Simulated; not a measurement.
# LuKS2, PBE: a self-consistent calculation at fixed positions

Program: an electronic-structure code (development build), plane waves with its own PAW datasets. The cell is strained, with displaced atoms. It was generated, and needn't be a real material.

## Input

Lengths are in Å, energies in eV and positions fractional. Keys for the starting density, mixing and convergence are left out.

```yaml
crystal:
  lattice:
    - [4.026752, -0.007155, 0.037072]
    - [-2.019573, 3.469133, 0.020405]
    - [-1.947001, 1.241775, 7.379206]
  atoms:
    - { symbol: Lu, position: [0.511081, 0.458936, 0.5223] }
    - { symbol: K, position: [0.965758, 0.036986, 0.033966] }
    - { symbol: S, position: [0.247007, 0.757227, 0.704654] }
    - { symbol: S, position: [0.675116, 0.156602, 0.3132] }
kpoints:
  mp_grid: { grid: [5, 5, 3], shift: [0.0, 0.5, 0.5] }
magnetization:
  spin_polarized: false
scf:
  occupations: { method: fermi_dirac }
  lower_state_search: "off"
hamiltonian:
  pseudopotentials: { kind: paw }
  xc: pbe
basis:
  ecutwfc: 420
```

## Result

- Free energy: -18081.4253 eV per cell, -4520.3563 eV per atom (its zero depends on the PAW datasets)
- Energy extrapolated to zero smearing: -18081.4253 eV per cell
- Valence electrons: 46
- k-points at the start of the run: 38
- Spin: not polarised

Electrons near each atom are the smooth valence density's integral over a sphere (radii in Å: Lu 1.40, K 1.40, S 1.32). The spheres may overlap, only waves up to 11 Å⁻¹ are summed, and the values aren't ionic charges.

| Atom | Electrons |
|---|---|
| Lu 1 | 22.84 |
| K 2 | 7.87 |
| S 3 | 5.42 |
| S 4 | 5.41 |

Long-wave Fourier components of the smooth valence density, as its integral over the cell times exp(-iG·r), in electrons:

| h k l | d, Å | Re | Im |
|---|---|---|---|
| 0 0 1 | 7.382 | -18.7 | 1.72 |
| 0 0 2 | 3.691 | 18.0 | -7.08 |
| 1 0 0 | 3.448 | -14.3 | 2.14 |
| 1 -1 -1 | 3.442 | -11.9 | 6.97 |
| 0 1 0 | 3.412 | -10.2 | -5.43 |
| 1 -1 0 | 3.331 | 15.8 | -3.30 |
| 0 1 1 | 3.328 | 16.8 | -1.61 |
| 1 0 -1 | 3.290 | 18.0 | 1.97 |
| 1 0 1 | 2.981 | 27.0 | -2.53 |
| 1 -1 -2 | 2.944 | 24.5 | 3.38 |
| 0 1 -1 | 2.908 | 24.2 | 7.70 |
| 0 1 2 | 2.759 | -11.0 | -2.23 |
| 1 -1 1 | 2.746 | -8.11 | 8.31 |
| 1 0 -2 | 2.699 | -8.89 | 0.57 |

This state isn't known to be the ground state.
